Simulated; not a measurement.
# Ho2Au4, r2SCAN: a self-consistent calculation at fixed positions

Program: an electronic-structure code (development build), plane waves with its own PAW datasets. The cell is a known structure type with other elements put in, at an estimated volume. It was generated, and needn't be a real material.

## Input

Lengths are in Å, energies in eV and positions fractional. Keys for the starting density, mixing and convergence are left out.

```yaml
crystal:
  lattice:
    - [0.0, 7.95985008, 0.0]
    - [4.59562135, 0.0, 0.0]
    - [0.0, 0.0, 3.29837658]
  atoms:
    - { symbol: Ho, position: [0.0, 0.0, 0.0], spin: 4.0 }
    - { symbol: Ho, position: [0.5, 0.5, 0.0], spin: 4.0 }
    - { symbol: Au, position: [0.33335, 0.99995, 0.5] }
    - { symbol: Au, position: [0.83335, 0.49995, 0.5] }
    - { symbol: Au, position: [0.16665, 0.49995, 0.5] }
    - { symbol: Au, position: [0.66665, 0.99995, 0.5] }
kpoints:
  mp_grid: { grid: [3, 4, 6], shift: [0.5, 0.5, 0.0] }
magnetization:
  spin_polarized: true
scf:
  occupations: { method: cold, width: 0.1294 }
hamiltonian:
  pseudopotentials: { kind: paw }
  xc: r2scan
basis:
  ecutwfc: 500
```

## Result

- Free energy: -75322.6363 eV per cell, -12553.7727 eV per atom (its zero depends on the PAW datasets)
- Energy extrapolated to zero smearing: -75322.6281 eV per cell
- Valence electrons: 118
- k-points at the start of the run: 36 (the crystal's symmetry wasn't imposed)
- Spin: collinear
- Total spin moment of the cell: about 7.8 μB

Electrons near each atom are the smooth valence density's integral over a sphere (radii in Å: Ho 1.40, Au 1.40). The spheres may overlap, only waves up to 11 Å⁻¹ are summed, and the values aren't ionic charges. The spin moments are the program's own, from other spheres that don't overlap.

| Atom | Electrons | Spin moment, μB |
|---|---|---|
| Ho 1 | 18.83 | 3.77 |
| Ho 2 | 18.83 | 3.77 |
| Au 3 | 18.08 | 0.00 |
| Au 4 | 18.08 | 0.00 |
| Au 5 | 18.08 | 0.00 |
| Au 6 | 18.08 | 0.00 |

Long-wave Fourier components of the smooth valence density, as the integral over the cell of the density times exp(-iG·r), in electrons:

| h k l | d, Å | Re | Im |
|---|---|---|---|
| 2 0 0 | 3.980 | 3.01 | 0.00 |
| 1 1 0 | 3.980 | 3.00 | -0.01 |
| 1 -1 0 | 3.980 | 3.00 | 0.01 |
| 0 0 1 | 3.298 | -22.2 | 0.00 |
| 2 0 1 | 2.540 | 43.5 | 0.00 |
| 2 0 -1 | 2.540 | 43.5 | 0.00 |
| 1 1 1 | 2.540 | 43.5 | 0.01 |
| 1 1 -1 | 2.540 | 43.5 | 0.01 |
| 1 -1 1 | 2.540 | 43.5 | -0.01 |
| 1 -1 -1 | 2.540 | 43.5 | -0.01 |
| 3 1 0 | 2.298 | 56.4 | 0.01 |
| 3 -1 0 | 2.298 | 56.4 | -0.01 |
| 0 2 0 | 2.298 | 56.4 | 0.02 |
| 4 0 0 | 1.990 | 4.45 | 0.00 |

This state isn't known to be the ground state. An open f shell has many self-consistent states, and a run often ends in a higher one.
